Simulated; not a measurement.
# Ru4La2, a composed functional: a self-consistent calculation at fixed positions

Program: an electronic-structure code (development build), plane waves with its own PAW datasets. The cell matches entry 1523459 of the Crystallography Open Database, at 1.003 times its volume per atom.

## Input

Lengths are in Å, energies in eV and positions fractional. Keys for the starting density, mixing and convergence are left out.

```yaml
crystal:
  lattice:
    - [0.0, 3.859079, 3.859079]
    - [3.859079, 0.0, 3.859079]
    - [3.859079, 3.859079, 0.0]
  atoms:
    - { symbol: Ru, position: [0.625, 0.625, 0.625] }
    - { symbol: Ru, position: [0.125, 0.625, 0.625] }
    - { symbol: Ru, position: [0.625, 0.625, 0.125] }
    - { symbol: Ru, position: [0.625, 0.125, 0.625] }
    - { symbol: La, position: [0.0, 0.0, 0.0] }
    - { symbol: La, position: [0.25, 0.25, 0.25] }
kpoints:
  mp_grid: { grid: [2, 2, 2], shift: [0, 0, 0] }
magnetization:
  spin_polarized: false
scf:
  occupations: { method: fermi_dirac }
hamiltonian:
  pseudopotentials: { kind: paw }
  xc: { exchange: pbe, correlation: pbe, exx: { coeff: 0.113 } }
basis:
  ecutwfc: 420
```

## Result

The hybrid ran on the mesh above. Its free energy and density were then corrected to a 4×4×4 mesh, by adding the change that a PBE run showed between the two meshes.

- Free energy: -36020.2941 eV per cell, -6003.3824 eV per atom (its zero depends on the PAW datasets)
- Valence electrons: 86
- k-points at the start of the run: 3
- Spin: not polarised

Electrons near each atom are the smooth valence density's integral over a sphere (radii in Å: Ru 1.40, La 1.40). The spheres may overlap, only waves up to 11 Å⁻¹ are summed, and the values aren't ionic charges.

| Atom | Electrons |
|---|---|
| Ru 1 | 15.17 |
| Ru 2 | 15.17 |
| Ru 3 | 15.17 |
| Ru 4 | 15.17 |
| La 5 | 8.35 |
| La 6 | 8.35 |

Long-wave Fourier components of the smooth valence density, as its integral over the cell times exp(-iG·r), in electrons:

| h k l | d, Å | Re | Im |
|---|---|---|---|
| 0 1 0 | 4.456 | -11.1 | 11.1 |
| 1 0 0 | 4.456 | -11.1 | 11.1 |
| 0 0 1 | 4.456 | -11.1 | 11.1 |
| 1 1 1 | 4.456 | -11.1 | -11.1 |
| 1 -1 0 | 2.729 | 6.51 | 0.00 |
| 0 1 -1 | 2.729 | 6.51 | 0.00 |
| 1 0 -1 | 2.729 | 6.51 | 0.00 |
| 1 2 1 | 2.729 | 6.51 | 0.00 |
| 2 1 1 | 2.729 | 6.51 | 0.00 |
| 1 1 2 | 2.729 | 6.51 | 0.00 |
| 0 2 1 | 2.327 | 12.6 | 12.6 |
| 1 1 -1 | 2.327 | 12.6 | -12.6 |
| 1 2 0 | 2.327 | 12.6 | 12.6 |
| 1 -1 1 | 2.327 | 12.6 | -12.6 |

This state isn't known to be the ground state.
